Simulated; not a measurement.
# TeClY3S3, LDA: a self-consistent calculation at fixed positions

Program: an electronic-structure code (development build), plane waves with its own PAW datasets. The cell is a known structure type with other elements put in, at an estimated volume. It was generated, and needn't be a real material.

## Input

Lengths are in Å, energies in eV and positions fractional. Keys for the starting density, mixing and convergence are left out.

```yaml
crystal:
  lattice:
    - [4.03349, 2.328737, 3.800081]
    - [-4.03349, 2.328737, 3.800081]
    - [0.0, -4.657473, 3.800081]
  atoms:
    - { symbol: Te, position: [0.25, 0.25, 0.25] }
    - { symbol: Cl, position: [0.5691, 0.5691, 0.5691] }
    - { symbol: "Y", position: [0.7684, 0.1991, 0.7684] }
    - { symbol: "Y", position: [0.7684, 0.7684, 0.1991] }
    - { symbol: "Y", position: [0.1991, 0.7684, 0.7684] }
    - { symbol: S, position: [0.9734, 0.4641, 0.9734] }
    - { symbol: S, position: [0.9734, 0.9734, 0.4641] }
    - { symbol: S, position: [0.4641, 0.9734, 0.9734] }
kpoints:
  mp_grid: { grid: [3, 3, 3], shift: [0.5, 0.5, 0.5] }
magnetization:
  spin_polarized: false
scf:
  occupations: { method: cold, width: 0.0213 }
  lower_state_search: "off"
hamiltonian:
  pseudopotentials: { kind: paw }
  xc: lda
basis:
  ecutwfc: 420
```

## Result

- Free energy: -21724.9027 eV per cell, -2715.6128 eV per atom (its zero depends on the PAW datasets)
- Energy extrapolated to zero smearing: -21724.9031 eV per cell
- Valence electrons: 74
- k-points at the start of the run: 6
- Spin: not polarised

Electrons near each atom are the smooth valence density's integral over a sphere (radii in Å: Te 1.40, Cl 1.28, Y 1.40, S 1.32). The spheres may overlap, only waves up to 11 Å⁻¹ are summed, and the values aren't ionic charges.

| Atom | Electrons |
|---|---|
| Te 1 | 14.07 |
| Cl 2 | 6.28 |
| Y 3 | 9.04 |
| Y 4 | 9.04 |
| Y 5 | 9.04 |
| S 6 | 5.51 |
| S 7 | 5.51 |
| S 8 | 5.51 |

Long-wave Fourier components of the smooth valence density, as its integral over the cell times exp(-iG·r), in electrons:

| h k l | d, Å | Re | Im |
|---|---|---|---|
| 0 0 1 | 5.957 | 4.37 | -1.60 |
| 0 1 0 | 5.957 | 4.37 | -1.60 |
| 1 0 0 | 5.957 | 4.37 | -1.60 |
| 0 1 1 | 4.417 | -5.45 | -0.84 |
| 1 0 1 | 4.417 | -5.45 | -0.84 |
| 1 1 0 | 4.417 | -5.45 | -0.84 |
| 0 1 -1 | 4.034 | 7.04 | 0.00 |
| 1 0 -1 | 4.034 | 7.04 | 0.00 |
| 1 -1 0 | 4.034 | 7.04 | 0.00 |
| 1 1 1 | 3.800 | -12.2 | 29.3 |
| 1 1 -1 | 3.340 | -12.2 | -26.4 |
| 1 -1 1 | 3.340 | -12.2 | -26.4 |
| 1 -1 -1 | 3.340 | -12.2 | 26.4 |
| 0 0 2 | 2.978 | -14.0 | -0.38 |

This state isn't known to be the ground state.
